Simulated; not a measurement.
# Yb2Ir4, a composed functional: a self-consistent calculation at fixed positions

Program: an electronic-structure code (development build), plane waves with its own PAW datasets. The cell is strained, with displaced atoms. It was generated, and needn't be a real material.

## Input

Lengths are in Å, energies in eV and positions fractional. Keys for the starting density, mixing and convergence are left out.

```yaml
crystal:
  lattice:
    - [0.01136, 3.781599, 3.744291]
    - [3.804009, -0.014343, 3.769994]
    - [3.747064, 3.750356, 0.042602]
  atoms:
    - { symbol: Yb, position: [0.019406, 0.974959, 0.993459] }
    - { symbol: Yb, position: [0.20552, 0.22569, 0.271655] }
    - { symbol: Ir, position: [0.66612, 0.58139, 0.613732] }
    - { symbol: Ir, position: [0.162601, 0.591557, 0.583167] }
    - { symbol: Ir, position: [0.610389, 0.62089, 0.121776] }
    - { symbol: Ir, position: [0.63015, 0.113684, 0.613454] }
kpoints:
  mp_grid: { grid: [4, 4, 4], shift: [0.0, 0.0, 0.0] }
magnetization:
  spin_polarized: false
scf:
  occupations: { method: fermi_dirac, width: 0.1362 }
  lower_state_search: standard
hamiltonian:
  pseudopotentials: { kind: paw }
  xc: { exchange: r2scan, correlation: pbesol }
basis:
  ecutwfc: 500
```

## Result

- Free energy: -75486.2495 eV per cell, -12581.0416 eV per atom (its zero depends on the PAW datasets)
- Energy extrapolated to zero smearing: -75485.9456 eV per cell
- Valence electrons: 116
- k-points at the start of the run: 36
- Spin: not polarised

Electrons near each atom are the smooth valence density's integral over a sphere (radii in Å: Yb 1.40, Ir 1.40). The spheres may overlap, only waves up to 11 Å⁻¹ are summed, and the values aren't ionic charges.

| Atom | Electrons |
|---|---|
| Yb 1 | 22.13 |
| Yb 2 | 22.18 |
| Ir 3 | 16.21 |
| Ir 4 | 16.31 |
| Ir 5 | 16.28 |
| Ir 6 | 16.22 |

Long-wave Fourier components of the smooth valence density, as its integral over the cell times exp(-iG·r), in electrons:

| h k l | d, Å | Re | Im |
|---|---|---|---|
| 0 1 0 | 4.378 | 0.34 | -2.34 |
| 1 1 1 | 4.356 | -0.65 | -1.56 |
| 1 0 0 | 4.338 | 6.11 | -3.10 |
| 0 0 1 | 4.291 | -4.72 | -4.03 |
| 1 0 1 | 3.773 | -3.32 | -4.02 |
| 0 1 1 | 3.769 | 6.93 | 5.23 |
| 1 1 0 | 3.735 | 3.12 | -6.99 |
| 1 -1 0 | 2.683 | 29.3 | -1.40 |
| 1 2 1 | 2.678 | 28.1 | 10.7 |
| 2 1 1 | 2.661 | 27.6 | 11.8 |
| 1 1 2 | 2.651 | 28.8 | 7.19 |
| 0 1 -1 | 2.648 | 29.2 | 7.34 |
| 1 0 -1 | 2.629 | 29.0 | 3.50 |
| 0 2 1 | 2.289 | 11.5 | 32.9 |

This state isn't known to be the ground state.
